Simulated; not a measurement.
# Na2Cl8Mn3, PBE: a self-consistent calculation at fixed positions

Program: an electronic-structure code (development build), plane waves with its own PAW datasets. The cell is a slab in vacuum. It was generated, and needn't be a real material.

## Input

Lengths are in Å, energies in eV and positions fractional. Keys for the starting density, mixing and convergence are left out.

```yaml
crystal:
  lattice:
    - [7.291834, 0.0, 0.0]
    - [-0.034152, -7.652095, 0.0]
    - [0.0, 0.0, 12.535293]
  atoms:
    - { symbol: Na, position: [0.668117, 0.066892, 0.389423] }
    - { symbol: Na, position: [0.709221, 0.365694, 0.111584] }
    - { symbol: Cl, position: [0.467498, 0.757413, 0.383769] }
    - { symbol: Cl, position: [0.700746, 0.073127, 0.183992] }
    - { symbol: Cl, position: [0.945981, 0.784562, 0.385137] }
    - { symbol: Cl, position: [0.913524, 0.630805, 0.127715] }
    - { symbol: Cl, position: [0.431395, 0.626349, 0.108663] }
    - { symbol: Cl, position: [0.688069, 0.426502, 0.331125] }
    - { symbol: Mn, position: [0.154885, 0.71785, 0.265107] }
    - { symbol: Mn, position: [0.935975, 0.966785, 0.034927] }
    - { symbol: Mn, position: [0.475558, 0.934245, 0.059785] }
    - { symbol: Cl, position: [0.205336, 0.043309, 0.179833] }
    - { symbol: Cl, position: [0.234793, 0.414584, 0.342333] }
kpoints:
  mp_grid: { grid: [3, 3, 1], shift: [0.0, 0.5, 0.0] }
magnetization:
  spin_polarized: false
scf:
  occupations: { method: fermi_dirac }
  lower_state_search: "off"
hamiltonian:
  pseudopotentials: { kind: paw }
  xc: pbe
basis:
  ecutwfc: 420
```

## Result

- Free energy: -23304.2180 eV per cell, -1792.6322 eV per atom (its zero depends on the PAW datasets)
- Energy extrapolated to zero smearing: -23303.6164 eV per cell
- Valence electrons: 119
- k-points at the start of the run: 5
- Spin: not polarised

Electrons near each atom are the smooth valence density's integral over a sphere (radii in Å: Na 1.40, Cl 1.28, Mn 1.40). The spheres may overlap, only waves up to 11 Å⁻¹ are summed, and the values aren't ionic charges.

| Atom | Electrons |
|---|---|
| Na 1 | 8.20 |
| Na 2 | 8.36 |
| Cl 3 | 6.09 |
| Cl 4 | 6.19 |
| Cl 5 | 6.17 |
| Cl 6 | 6.15 |
| Cl 7 | 6.14 |
| Cl 8 | 6.10 |
| Mn 9 | 13.96 |
| Mn 10 | 13.72 |
| Mn 11 | 13.86 |
| Cl 12 | 6.09 |
| Cl 13 | 6.04 |

Long-wave Fourier components of the smooth valence density, as its integral over the cell times exp(-iG·r), in electrons:

| h k l | d, Å | Re | Im |
|---|---|---|---|
| 0 0 1 | 12.535 | 24.4 | -76.4 |
| 0 1 0 | 7.652 | 18.7 | 23.8 |
| 1 0 0 | 7.292 | -1.95 | 7.96 |
| 0 1 1 | 6.531 | 32.6 | 0.81 |
| 0 1 -1 | 6.531 | 3.14 | 5.66 |
| 1 0 1 | 6.303 | 0.77 | 5.15 |
| 1 0 -1 | 6.303 | 0.68 | 4.81 |
| 0 0 2 | 6.268 | 0.52 | -10.8 |
| 1 -1 0 | 5.291 | -18.9 | -1.70 |
| 1 1 0 | 5.267 | 16.6 | 14.1 |
| 1 -1 1 | 4.874 | -4.19 | 15.0 |
| 1 -1 -1 | 4.874 | 7.21 | -20.9 |
| 1 1 1 | 4.856 | 16.2 | -21.9 |
| 1 1 -1 | 4.856 | -5.75 | 2.66 |

This state isn't known to be the ground state.
